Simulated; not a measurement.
# Se4Cl4Hg6, a composed functional: a self-consistent calculation at fixed positions

Program: an electronic-structure code (development build), plane waves with its own PAW datasets. The cell is disordered. It was generated, and needn't be a real material.

## Input

Lengths are in Å, energies in eV and positions fractional. Keys for the starting density, mixing and convergence are left out.

```yaml
crystal:
  lattice:
    - [7.00143, 0.861244, -0.106843]
    - [-0.224369, 7.706518, 0.127027]
    - [0.824609, 0.010035, 7.649931]
  atoms:
    - { symbol: Se, position: [0.782343, 0.116512, 0.560774] }
    - { symbol: Se, position: [0.558704, 0.799757, 0.478785] }
    - { symbol: Se, position: [0.337905, 0.522772, 0.297538] }
    - { symbol: Se, position: [0.320257, 0.085711, 0.698291] }
    - { symbol: Cl, position: [0.016291, 0.49869, 0.061012] }
    - { symbol: Cl, position: [0.801427, 0.828075, 0.149051] }
    - { symbol: Cl, position: [0.051368, 0.068182, 0.004097] }
    - { symbol: Cl, position: [0.461288, 0.15074, 0.333593] }
    - { symbol: Hg, position: [0.902593, 0.497114, 0.455551] }
    - { symbol: Hg, position: [0.472896, 0.460509, 0.690107] }
    - { symbol: Hg, position: [0.080152, 0.735554, 0.742137] }
    - { symbol: Hg, position: [0.630955, 0.163706, 0.961152] }
    - { symbol: Hg, position: [0.423726, 0.796433, 0.989151] }
    - { symbol: Hg, position: [0.140992, 0.907721, 0.351977] }
kpoints:
  mp_grid: { grid: [3, 3, 3], shift: [0.0, 0.5, 0.5] }
magnetization:
  spin_polarized: false
scf:
  occupations: { method: fermi_dirac }
  lower_state_search: "off"
hamiltonian:
  pseudopotentials: { kind: paw }
  xc: { exchange: r2scan, correlation: pbe }
basis:
  ecutwfc: 500
```

## Result

- Free energy: -109196.4981 eV per cell, -7799.7499 eV per atom (its zero depends on the PAW datasets)
- Energy extrapolated to zero smearing: -109196.3466 eV per cell
- Valence electrons: 212
- k-points at the start of the run: 14
- Spin: not polarised

Electrons near each atom are the smooth valence density's integral over a sphere (radii in Å: Se 1.40, Cl 1.28, Hg 1.40). The spheres may overlap, only waves up to 11 Å⁻¹ are summed, and the values aren't ionic charges.

| Atom | Electrons |
|---|---|
| Se 1 | 14.64 |
| Se 2 | 14.59 |
| Se 3 | 14.59 |
| Se 4 | 14.59 |
| Cl 5 | 6.11 |
| Cl 6 | 6.12 |
| Cl 7 | 6.11 |
| Cl 8 | 6.11 |
| Hg 9 | 18.35 |
| Hg 10 | 18.38 |
| Hg 11 | 18.39 |
| Hg 12 | 18.32 |
| Hg 13 | 18.37 |
| Hg 14 | 18.32 |

Long-wave Fourier components of the smooth valence density, as its integral over the cell times exp(-iG·r), in electrons:

| h k l | d, Å | Re | Im |
|---|---|---|---|
| 0 1 0 | 7.677 | 12.0 | 21.9 |
| 0 0 1 | 7.662 | -25.0 | 11.7 |
| 1 0 0 | 6.996 | -20.7 | -14.8 |
| 0 1 1 | 5.440 | 24.1 | 1.31 |
| 1 1 0 | 5.425 | 22.7 | 11.9 |
| 1 0 1 | 5.416 | -12.1 | -16.2 |
| 0 1 -1 | 5.407 | 2.80 | -6.12 |
| 1 -1 0 | 4.949 | -28.4 | -10.7 |
| 1 0 -1 | 4.948 | -11.2 | 7.07 |
| 1 1 1 | 4.592 | -8.41 | 15.2 |
| 1 1 -1 | 4.280 | 13.9 | 0.47 |
| 1 -1 1 | 4.276 | 5.39 | 4.69 |
| 1 -1 -1 | 4.048 | -28.4 | 11.1 |
| 0 2 0 | 3.839 | 12.5 | -10.0 |

This state isn't known to be the ground state.
